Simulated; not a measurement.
# LuB2Ru2, a composed functional: a self-consistent calculation at fixed positions

Program: an electronic-structure code (development build), plane waves with its own PAW datasets. The cell is a known structure type with other elements put in, then strained and with its atoms displaced. It was generated, and needn't be a real material.

## Input

Lengths are in Å, energies in eV and positions fractional. Keys for the starting density, mixing and convergence are left out.

```yaml
crystal:
  lattice:
    - [0.003078, 3.776244, -0.006432]
    - [3.772293, 0.003078, 0.006046]
    - [1.880802, 1.896984, -4.322358]
  atoms:
    - { symbol: Lu, position: [0.943191, 0.95879, 0.043423] }
    - { symbol: B, position: [0.300937, 0.308767, 0.337728] }
    - { symbol: B, position: [0.64615, 0.631766, 0.756647] }
    - { symbol: Ru, position: [0.776872, 0.266671, 0.436257] }
    - { symbol: Ru, position: [0.247859, 0.721733, 0.483061] }
kpoints:
  mp_grid: { grid: [5, 5, 4], shift: [0.0, 0.0, 0.0] }
magnetization:
  spin_polarized: false
scf:
  occupations: { method: fermi_dirac }
  lower_state_search: "off"
hamiltonian:
  pseudopotentials: { kind: paw }
  xc:
    exchange: { pbe: { weight: 1.0, kappa: 1.139, mu: 0.2171 } }
    correlation: pbe
basis:
  ecutwfc: 420
```

## Result

- Free energy: -26810.7175 eV per cell, -5362.1435 eV per atom (its zero depends on the PAW datasets)
- Energy extrapolated to zero smearing: -26810.6746 eV per cell
- Valence electrons: 63
- k-points at the start of the run: 51
- Spin: not polarised

Electrons near each atom are the smooth valence density's integral over a sphere (radii in Å: Lu 1.40, B 1.15, Ru 1.40). The spheres may overlap, only waves up to 11 Å⁻¹ are summed, and the values aren't ionic charges.

| Atom | Electrons |
|---|---|
| Lu 1 | 23.28 |
| B 2 | 3.83 |
| B 3 | 2.72 |
| Ru 4 | 16.12 |
| Ru 5 | 16.02 |

Long-wave Fourier components of the smooth valence density, as its integral over the cell times exp(-iG·r), in electrons:

| h k l | d, Å | Re | Im |
|---|---|---|---|
| 0 0 1 | 4.322 | -5.18 | -11.5 |
| 1 0 1 | 3.465 | 17.3 | 2.11 |
| 0 1 0 | 3.462 | 13.2 | 4.30 |
| 1 0 0 | 3.456 | 17.9 | 6.07 |
| 0 1 1 | 3.453 | 16.2 | -0.02 |
| 1 1 1 | 2.671 | 0.38 | 1.89 |
| 1 -1 0 | 2.667 | 1.02 | 3.52 |
| 1 0 2 | 2.295 | 12.6 | -4.33 |
| 0 1 -1 | 2.293 | 17.6 | 7.03 |
| 1 0 -1 | 2.287 | 9.68 | 10.1 |
| 0 1 2 | 2.286 | 16.7 | -3.41 |
| 1 -1 1 | 2.274 | 27.3 | -0.51 |
| 1 1 2 | 2.272 | 26.6 | 7.22 |
| 1 1 0 | 2.272 | 24.4 | 7.36 |

This state isn't known to be the ground state.
